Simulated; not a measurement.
# Mn2Ge2Mg2, r2SCAN with spin-orbit coupling: a self-consistent calculation at fixed positions

Program: an electronic-structure code (development build), plane waves with its own PAW datasets. The cell is strained, with displaced atoms. It was generated, and needn't be a real material.

## Input

Lengths are in Å, energies in eV and positions fractional. Keys for the starting density, mixing and convergence are left out.

```yaml
crystal:
  lattice:
    - [3.992758, 0.056366, -0.016405]
    - [0.056366, 3.949725, -0.057886]
    - [-0.027074, -0.095534, 6.694718]
  atoms:
    - { symbol: Mn, position: [0.72808, 0.409909, 0.506541] }
    - { symbol: Mn, position: [0.233553, 0.670556, 0.492346] }
    - { symbol: Ge, position: [0.266384, 0.294611, 0.78504] }
    - { symbol: Ge, position: [0.698435, 0.760463, 0.258768] }
    - { symbol: Mg, position: [0.282392, 0.225362, 0.163348] }
    - { symbol: Mg, position: [0.823756, 0.739581, 0.826526] }
kpoints:
  mp_grid: { grid: [5, 5, 3], shift: [0.0, 0.5, 0.0] }
magnetization:
  noncollinear: true
  spin_orbit: true
scf:
  occupations: { method: methfessel_paxton, width: 0.1028 }
hamiltonian:
  pseudopotentials: { kind: paw_fr }
  xc: r2scan
basis:
  ecutwfc: 500
```

## Result

- Free energy: -20256.0732 eV per cell, -3376.0122 eV per atom (its zero depends on the PAW datasets)
- Energy extrapolated to zero smearing: -20256.0731 eV per cell
- Valence electrons: 78
- k-points at the start of the run: 38
- Spin: spinor wavefunctions, with every site's spin moment under 0.01 μB

Electrons near each atom are the smooth valence density's integral over a sphere (radii in Å: Mn 1.40, Ge 1.40, Mg 1.40). The spheres may overlap, only waves up to 11 Å⁻¹ are summed, and the values aren't ionic charges.

| Atom | Electrons |
|---|---|
| Mn 1 | 14.93 |
| Mn 2 | 14.82 |
| Ge 3 | 13.07 |
| Ge 4 | 13.26 |
| Mg 5 | 9.05 |
| Mg 6 | 9.05 |

Long-wave Fourier components of the smooth valence density, as its integral over the cell times exp(-iG·r), in electrons:

| h k l | d, Å | Re | Im |
|---|---|---|---|
| 0 0 1 | 6.692 | -16.6 | -0.09 |
| 1 0 0 | 3.991 | -3.20 | -1.24 |
| 0 1 0 | 3.947 | -17.6 | 4.61 |
| 0 1 -1 | 3.444 | 6.76 | -1.94 |
| 1 0 -1 | 3.439 | -5.69 | -9.98 |
| 1 0 1 | 3.417 | 7.85 | 2.98 |
| 0 1 1 | 3.358 | 22.3 | -12.0 |
| 0 0 2 | 3.346 | -5.17 | 5.21 |
| 1 1 0 | 2.847 | -16.4 | 2.14 |
| 1 -1 0 | 2.768 | 16.8 | -5.88 |
| 1 1 -1 | 2.645 | -14.6 | 3.47 |
| 1 1 1 | 2.596 | -28.3 | 4.72 |
| 0 1 -2 | 2.590 | -1.48 | 3.45 |
| 1 0 -2 | 2.574 | 8.16 | -3.91 |

A later search on this cell and these settings reached a state 271 meV per atom lower, so the state above isn't the ground state.
